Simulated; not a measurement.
# TaNaAs3, PBE: a self-consistent calculation at fixed positions

Program: an electronic-structure code (development build), plane waves with its own PAW datasets. The cell is a known structure type with other elements put in, at an estimated volume. It was generated, and needn't be a real material.

## Input

Lengths are in Å, energies in eV and positions fractional. Keys for the starting density, mixing and convergence are left out.

```yaml
crystal:
  lattice:
    - [4.739779, 0.0, 0.0]
    - [0.0, 4.739779, 0.0]
    - [0.0, 0.0, 4.739779]
  atoms:
    - { symbol: Ta, position: [0.5, 0.5, 0.5] }
    - { symbol: Na, position: [0.0, 0.0, 0.0] }
    - { symbol: As, position: [0.5, 0.5, 0.0] }
    - { symbol: As, position: [0.0, 0.5, 0.5] }
    - { symbol: As, position: [0.5, 0.0, 0.5] }
kpoints:
  mp_grid: { grid: [4, 4, 4], shift: [0.5, 0.5, 0.5] }
magnetization:
  spin_polarized: false
scf:
  occupations: { method: fermi_dirac }
  lower_state_search: "off"
hamiltonian:
  pseudopotentials: { kind: paw }
  xc: pbe
basis:
  ecutwfc: 420
```

## Result

- Free energy: -25986.4202 eV per cell, -5197.2840 eV per atom (its zero depends on the PAW datasets)
- Energy extrapolated to zero smearing: -25986.4049 eV per cell
- Valence electrons: 67
- k-points at the start of the run: 4
- Spin: not polarised

Electrons near each atom are the smooth valence density's integral over a sphere (radii in Å: Ta 1.40, Na 1.40, As 1.40). The spheres may overlap, only waves up to 11 Å⁻¹ are summed, and the values aren't ionic charges.

| Atom | Electrons |
|---|---|
| Ta 1 | 11.97 |
| Na 2 | 8.19 |
| As 3 | 14.28 |
| As 4 | 14.28 |
| As 5 | 14.28 |

Long-wave Fourier components of the smooth valence density, as its integral over the cell times exp(-iG·r), in electrons:

| h k l | d, Å | Re | Im |
|---|---|---|---|
| 0 0 1 | 4.740 | -14.6 | 0.00 |
| 0 1 0 | 4.740 | -14.6 | 0.00 |
| 1 0 0 | 4.740 | -14.6 | 0.00 |
| 0 1 1 | 3.352 | 3.60 | 0.00 |
| 0 1 -1 | 3.352 | 3.60 | 0.00 |
| 1 0 1 | 3.352 | 3.60 | 0.00 |
| 1 0 -1 | 3.352 | 3.60 | 0.00 |
| 1 1 0 | 3.352 | 3.60 | 0.00 |
| 1 -1 0 | 3.352 | 3.60 | 0.00 |
| 1 1 1 | 2.736 | 28.7 | 0.00 |
| 1 1 -1 | 2.736 | 28.7 | 0.00 |
| 1 -1 1 | 2.736 | 28.7 | 0.00 |
| 1 -1 -1 | 2.736 | 28.7 | 0.00 |
| 0 0 2 | 2.370 | 35.7 | 0.00 |

This state isn't known to be the ground state.
